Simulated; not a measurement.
# Ge3Ta4Rh4, r2SCAN: a self-consistent calculation at fixed positions

Program: an electronic-structure code (development build), plane waves with its own PAW datasets. The cell is a crystal's, with a point defect. It was generated, and needn't be a real material.

## Input

Lengths are in Å, energies in eV and positions fractional. Keys for the starting density, mixing and convergence are left out.

```yaml
crystal:
  lattice:
    - [6.327422, 0.095336, 0.095136]
    - [0.056114, 3.63226, 0.04066]
    - [0.109064, 0.079194, 7.443322]
  atoms:
    - { symbol: Ge, position: [0.778755, 0.245594, 0.638447] }
    - { symbol: Ge, position: [0.730567, 0.744063, 0.142924] }
    - { symbol: Ge, position: [0.227261, 0.757419, 0.3603] }
    - { symbol: Ta, position: [0.02621, 0.249031, 0.172762] }
    - { symbol: Ta, position: [0.46578, 0.755603, 0.667469] }
    - { symbol: Ta, position: [0.526697, 0.247031, 0.330931] }
    - { symbol: Ta, position: [0.975723, 0.770161, 0.820665] }
    - { symbol: Rh, position: [0.148204, 0.253451, 0.567141] }
    - { symbol: Rh, position: [0.349901, 0.742225, 0.070404] }
    - { symbol: Rh, position: [0.653143, 0.243388, 0.928234] }
    - { symbol: Rh, position: [0.854115, 0.740319, 0.433991] }
kpoints:
  mp_grid: { grid: [3, 5, 3], shift: [0.0, 0.0, 0.5] }
magnetization:
  spin_polarized: false
scf:
  occupations: { method: fermi_dirac, width: 0.112 }
  lower_state_search: "off"
hamiltonian:
  pseudopotentials: { kind: paw }
  xc: r2scan
basis:
  ecutwfc: 500
```

## Result

- Free energy: -78349.8053 eV per cell, -7122.7096 eV per atom (its zero depends on the PAW datasets)
- Energy extrapolated to zero smearing: -78349.6582 eV per cell
- Valence electrons: 162
- k-points at the start of the run: 23
- Spin: not polarised

Electrons near each atom are the smooth valence density's integral over a sphere (radii in Å: Ge 1.40, Ta 1.40, Rh 1.40). The spheres may overlap, only waves up to 11 Å⁻¹ are summed, and the values aren't ionic charges.

| Atom | Electrons |
|---|---|
| Ge 1 | 14.05 |
| Ge 2 | 13.89 |
| Ge 3 | 14.00 |
| Ta 4 | 11.23 |
| Ta 5 | 11.03 |
| Ta 6 | 11.31 |
| Ta 7 | 11.10 |
| Rh 8 | 16.68 |
| Rh 9 | 16.50 |
| Rh 10 | 16.63 |
| Rh 11 | 16.85 |

Long-wave Fourier components of the smooth valence density, as its integral over the cell times exp(-iG·r), in electrons:

| h k l | d, Å | Re | Im |
|---|---|---|---|
| 0 0 1 | 7.440 | -9.94 | -9.84 |
| 1 0 0 | 6.323 | 3.34 | 11.8 |
| 1 0 1 | 4.889 | -24.7 | 9.44 |
| 1 0 -1 | 4.750 | -6.57 | 5.76 |
| 0 0 2 | 3.720 | 8.06 | -11.0 |
| 0 1 0 | 3.630 | 0.79 | 10.5 |
| 0 1 1 | 3.290 | 17.9 | 7.76 |
| 1 0 2 | 3.248 | -3.32 | -1.44 |
| 0 1 -1 | 3.236 | -17.3 | 4.35 |
| 1 1 0 | 3.190 | 10.8 | -1.53 |
| 1 0 -2 | 3.166 | 1.95 | -2.50 |
| 2 0 0 | 3.162 | -16.2 | -0.97 |
| 1 -1 0 | 3.108 | -10.2 | 1.55 |
| 1 1 1 | 2.968 | 11.7 | 8.07 |

This state isn't known to be the ground state.
